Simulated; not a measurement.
# CoCl4I2, revPBE with spin-orbit coupling: a self-consistent calculation at fixed positions

Program: an electronic-structure code (development build), plane waves with its own PAW datasets. The cell is a known structure type with other elements put in, at an estimated volume. It was generated, and needn't be a real material.

## Input

Lengths are in Å, energies in eV and positions fractional. Keys for the starting density, mixing and convergence are left out.

```yaml
crystal:
  lattice:
    - [7.44152416, 0.0, 0.0]
    - [0.0, 7.44152416, 0.0]
    - [0.0, 0.0, 4.44849998]
  atoms:
    - { symbol: Co, position: [0.0, 0.0, 0.0], spin: 3, spin_axis: [1.0, 0.0, 0.0] }
    - { symbol: Cl, position: [0.2278, 0.2278, 0.0] }
    - { symbol: Cl, position: [0.7722, 0.2278, 0.0] }
    - { symbol: Cl, position: [0.7722, 0.7722, 0.0] }
    - { symbol: Cl, position: [0.2278, 0.7722, 0.0] }
    - { symbol: I, position: [0.0, 0.5, 0.5] }
    - { symbol: I, position: [0.5, 0.0, 0.5] }
kpoints:
  mp_grid: { grid: [3, 3, 4], shift: [0.0, 0.0, 0.0] }
magnetization:
  noncollinear: true
  spin_orbit: true
scf:
  occupations: { method: fermi_dirac }
hamiltonian:
  pseudopotentials: { kind: paw_fr }
  xc: revpbe
basis:
  ecutwfc: 420
```

## Result

- Free energy: -24503.3692 eV per cell, -3500.4813 eV per atom (its zero depends on the PAW datasets)
- Energy extrapolated to zero smearing: -24503.2201 eV per cell
- Valence electrons: 79
- k-points at the start of the run: 12
- Spin: spinor wavefunctions
- Total spin moment of the cell: about (2.6, 0.0, 0.0) μB

Electrons near each atom are the smooth valence density's integral over a sphere (radii in Å: Co 1.39, Cl 1.28, I 1.40). The spheres may overlap, only waves up to 11 Å⁻¹ are summed, and the values aren't ionic charges. The spin moments are the program's own, under a smooth weight round each atom that overlaps its neighbours', so an atom can show some of a neighbour's spin and they needn't add up to the total.

| Atom | Electrons | Spin moment (x, y, z), μB |
|---|---|---|
| Co 1 | 15.98 | 2.37, 0.00, 0.00 |
| Cl 2 | 6.09 | 0.08, 0.00, 0.00 |
| Cl 3 | 6.09 | 0.08, 0.00, 0.00 |
| Cl 4 | 6.09 | 0.08, 0.00, 0.00 |
| Cl 5 | 6.09 | 0.08, 0.00, 0.00 |
| I 6 | 14.83 | -0.09, 0.00, 0.00 |
| I 7 | 14.83 | -0.07, 0.00, 0.00 |

Long-wave Fourier components of the smooth valence density, as its integral over the cell times exp(-iG·r), in electrons:

| h k l | d, Å | Re | Im |
|---|---|---|---|
| 0 1 0 | 7.441 | 19.3 | 0.00 |
| 1 0 0 | 7.441 | 19.3 | 0.00 |
| 1 1 0 | 5.262 | -12.5 | 0.00 |
| 1 -1 0 | 5.262 | -12.5 | 0.00 |
| 0 0 1 | 4.449 | 8.91 | 0.00 |
| 0 1 1 | 3.818 | 16.3 | 0.00 |
| 0 1 -1 | 3.818 | 16.3 | 0.00 |
| 1 0 1 | 3.818 | 16.3 | 0.00 |
| 1 0 -1 | 3.818 | 16.3 | 0.00 |
| 0 2 0 | 3.721 | 19.9 | 0.00 |
| 2 0 0 | 3.721 | 19.9 | 0.00 |
| 1 1 1 | 3.397 | 35.6 | 0.00 |
| 1 1 -1 | 3.397 | 35.6 | 0.00 |
| 1 -1 1 | 3.397 | 35.6 | 0.00 |

This state isn't known to be the ground state.
